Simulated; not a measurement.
# Tl2HgS4, r2SCAN: a self-consistent calculation at fixed positions

Program: an electronic-structure code (development build), plane waves with its own PAW datasets. The cell is a known structure type with other elements put in, then strained and with its atoms displaced. It was generated, and needn't be a real material.

## Input

Lengths are in Å, energies in eV and positions fractional. Keys for the starting density, mixing and convergence are left out.

```yaml
crystal:
  lattice:
    - [0.033769, 5.857471, -0.105199]
    - [5.865877, 0.033769, -0.020505]
    - [2.96899, 3.043957, -5.537517]
  atoms:
    - { symbol: Tl, position: [0.478305, 0.48059, 0.019419] }
    - { symbol: Hg, position: [0.993609, 0.987651, 0.026258] }
    - { symbol: Tl, position: [0.76, 0.25154, 0.492842] }
    - { symbol: S, position: [0.404225, 0.421024, 0.721746] }
    - { symbol: S, position: [0.589449, 0.1338, 0.26149] }
    - { symbol: S, position: [0.874611, 0.840242, 0.721241] }
    - { symbol: S, position: [0.132848, 0.625654, 0.274064] }
kpoints:
  mp_grid: { grid: [4, 4, 4], shift: [0.0, 0.0, 0.5] }
magnetization:
  spin_polarized: false
scf:
  occupations: { method: fermi_dirac }
  lower_state_search: "off"
hamiltonian:
  pseudopotentials: { kind: paw }
  xc: r2scan
basis:
  ecutwfc: 500
```

## Result

- Free energy: -40368.8260 eV per cell, -5766.9751 eV per atom (its zero depends on the PAW datasets)
- Energy extrapolated to zero smearing: -40368.8257 eV per cell
- Valence electrons: 70
- k-points at the start of the run: 32
- Spin: not polarised

Electrons near each atom are the smooth valence density's integral over a sphere (radii in Å: Tl 1.40, Hg 1.40, S 1.32). The spheres may overlap, only waves up to 11 Å⁻¹ are summed, and the values aren't ionic charges.

| Atom | Electrons |
|---|---|
| Tl 1 | 11.53 |
| Hg 2 | 18.48 |
| Tl 3 | 11.37 |
| S 4 | 5.29 |
| S 5 | 5.37 |
| S 6 | 5.24 |
| S 7 | 5.34 |

Long-wave Fourier components of the smooth valence density, as its integral over the cell times exp(-iG·r), in electrons:

| h k l | d, Å | Re | Im |
|---|---|---|---|
| 0 0 1 | 5.472 | 14.0 | -4.50 |
| 1 0 1 | 5.241 | 4.66 | -11.8 |
| 0 1 1 | 5.184 | 4.87 | 6.63 |
| 0 1 0 | 5.155 | 4.83 | -8.42 |
| 1 0 0 | 5.087 | 5.97 | 9.00 |
| 1 1 1 | 4.167 | 15.5 | -0.07 |
| 1 -1 0 | 4.120 | 15.3 | -1.29 |
| 1 1 2 | 3.365 | 29.1 | -14.5 |
| 1 -1 1 | 3.325 | 27.6 | 8.53 |
| 1 1 0 | 3.268 | 28.3 | 14.5 |
| 1 -1 -1 | 3.260 | 28.1 | -9.59 |
| 1 0 2 | 3.147 | 6.51 | 4.63 |
| 0 1 2 | 3.107 | 6.97 | -10.1 |
| 0 1 -1 | 3.088 | 7.35 | 8.81 |

This state isn't known to be the ground state.
